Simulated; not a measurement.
# Au2Ag2, a composed functional: a self-consistent calculation at fixed positions

Program: an electronic-structure code (development build), plane waves with its own PAW datasets. The cell is a known structure type with other elements put in, at an estimated volume, with no exact symmetry. It was generated, and needn't be a real material.

## Input

Lengths are in Å, energies in eV and positions fractional. Keys for the starting density, mixing and convergence are left out.

```yaml
crystal:
  lattice:
    - [2.9434379, 0.00108847, -0.00407151]
    - [0.00141291, 3.73317334, 0.0229641]
    - [-0.00897215, 0.03898179, 6.33904612]
  atoms:
    - { symbol: Au, position: [0.489939, 0.510891, 0.774657] }
    - { symbol: Ag, position: [0.507392, 0.001248, 0.539173] }
    - { symbol: Ag, position: [0.991809, 0.504604, 0.468012] }
    - { symbol: Au, position: [0.994928, 0.001025, 0.219575] }
kpoints:
  mp_grid: { grid: [6, 5, 3], shift: [0.0, 0.0, 0.0] }
magnetization:
  spin_polarized: false
scf:
  occupations: { method: fermi_dirac }
  lower_state_search: "off"
hamiltonian:
  pseudopotentials: { kind: paw }
  xc: { exchange: { rpw86: 0.43, slater: 0.57 }, correlation: lda }
basis:
  ecutwfc: 420
```

## Result

- Free energy: -41231.4338 eV per cell, -10307.8584 eV per atom (its zero depends on the PAW datasets)
- Energy extrapolated to zero smearing: -41231.4225 eV per cell
- Valence electrons: 76
- k-points at the start of the run: 46
- Spin: not polarised

Electrons near each atom are the smooth valence density's integral over a sphere (radii in Å: Au 1.40, Ag 1.40). The spheres may overlap, only waves up to 11 Å⁻¹ are summed, and the values aren't ionic charges.

| Atom | Electrons |
|---|---|
| Au 1 | 18.23 |
| Ag 2 | 19.18 |
| Ag 3 | 19.18 |
| Au 4 | 18.11 |

Long-wave Fourier components of the smooth valence density, as its integral over the cell times exp(-iG·r), in electrons:

| h k l | d, Å | Re | Im |
|---|---|---|---|
| 0 0 1 | 6.339 | -27.6 | 0.86 |
| 0 1 0 | 3.733 | 0.04 | 1.16 |
| 0 1 1 | 3.234 | -0.24 | -18.8 |
| 0 1 -1 | 3.199 | 1.39 | 18.3 |
| 0 0 2 | 3.169 | 0.48 | -1.91 |
| 1 0 0 | 2.943 | 0.01 | 0.86 |
| 1 0 -1 | 2.672 | -0.70 | 24.6 |
| 1 0 1 | 2.667 | 1.23 | -26.8 |
| 0 1 2 | 2.431 | -0.57 | -15.6 |
| 0 1 -2 | 2.401 | 0.17 | 14.7 |
| 1 1 0 | 2.312 | -2.34 | 0.49 |
| 1 -1 0 | 2.311 | -2.40 | 1.08 |
| 1 -1 -1 | 2.178 | 21.9 | 1.03 |
| 1 1 1 | 2.176 | 21.0 | -0.61 |

This state isn't known to be the ground state.
